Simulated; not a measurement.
# Li2AgSn, PBE: a self-consistent calculation at fixed positions

Program: an electronic-structure code (development build), plane waves with its own PAW datasets. The cell is strained, with displaced atoms. It was generated, and needn't be a real material.

## Input

Lengths are in Å, energies in eV and positions fractional. Keys for the starting density, mixing and convergence are left out.

```yaml
crystal:
  lattice:
    - [-0.091328, 3.271752, 3.240085]
    - [3.394277, -0.070409, 3.219167]
    - [3.378926, 3.235483, -0.055058]
  atoms:
    - { symbol: Li, position: [0.493399, 0.519856, 0.495282] }
    - { symbol: Ag, position: [0.757306, 0.734966, 0.758198] }
    - { symbol: Li, position: [0.262072, 0.251267, 0.243472] }
    - { symbol: Sn, position: [0.014238, 0.008674, 0.99065] }
kpoints:
  mp_grid: { grid: [5, 5, 5], shift: [0.5, 0.0, 0.5] }
magnetization:
  spin_polarized: false
scf:
  occupations: { method: fermi_dirac }
  lower_state_search: "off"
hamiltonian:
  pseudopotentials: { kind: paw }
  xc: pbe
basis:
  ecutwfc: 420
```

## Result

- Free energy: -14025.5842 eV per cell, -3506.3960 eV per atom (its zero depends on the PAW datasets)
- Energy extrapolated to zero smearing: -14025.5605 eV per cell
- Valence electrons: 39
- k-points at the start of the run: 63
- Spin: not polarised

Electrons near each atom are the smooth valence density's integral over a sphere (radii in Å: Li 1.40, Ag 1.40, Sn 1.40). The spheres may overlap, only waves up to 11 Å⁻¹ are summed, and the values aren't ionic charges.

| Atom | Electrons |
|---|---|
| Li 1 | 2.62 |
| Ag 2 | 18.08 |
| Li 3 | 2.68 |
| Sn 4 | 12.27 |

Long-wave Fourier components of the smooth valence density, as the integral over the cell of the density times exp(-iG·r), in electrons:

| h k l | d, Å | Re | Im |
|---|---|---|---|
| 1 0 0 | 3.892 | 8.25 | 11.6 |
| 0 1 0 | 3.862 | 6.32 | 12.2 |
| 0 0 1 | 3.840 | 8.53 | 13.0 |
| 1 1 1 | 3.755 | 7.60 | -13.1 |
| 0 1 1 | 3.430 | -4.71 | -0.82 |
| 1 0 1 | 3.287 | -4.58 | 1.24 |
| 1 1 0 | 3.256 | -4.71 | -1.91 |
| 1 -1 0 | 2.412 | 20.0 | -1.52 |
| 1 0 -1 | 2.389 | 19.9 | -1.06 |
| 1 1 2 | 2.337 | 19.5 | -0.76 |
| 1 2 1 | 2.335 | 19.4 | -0.32 |
| 0 1 -1 | 2.326 | 19.3 | 0.42 |
| 2 1 1 | 2.301 | 19.1 | -1.77 |
| 1 -1 -1 | 2.080 | 3.32 | -7.92 |

This state isn't known to be the ground state.
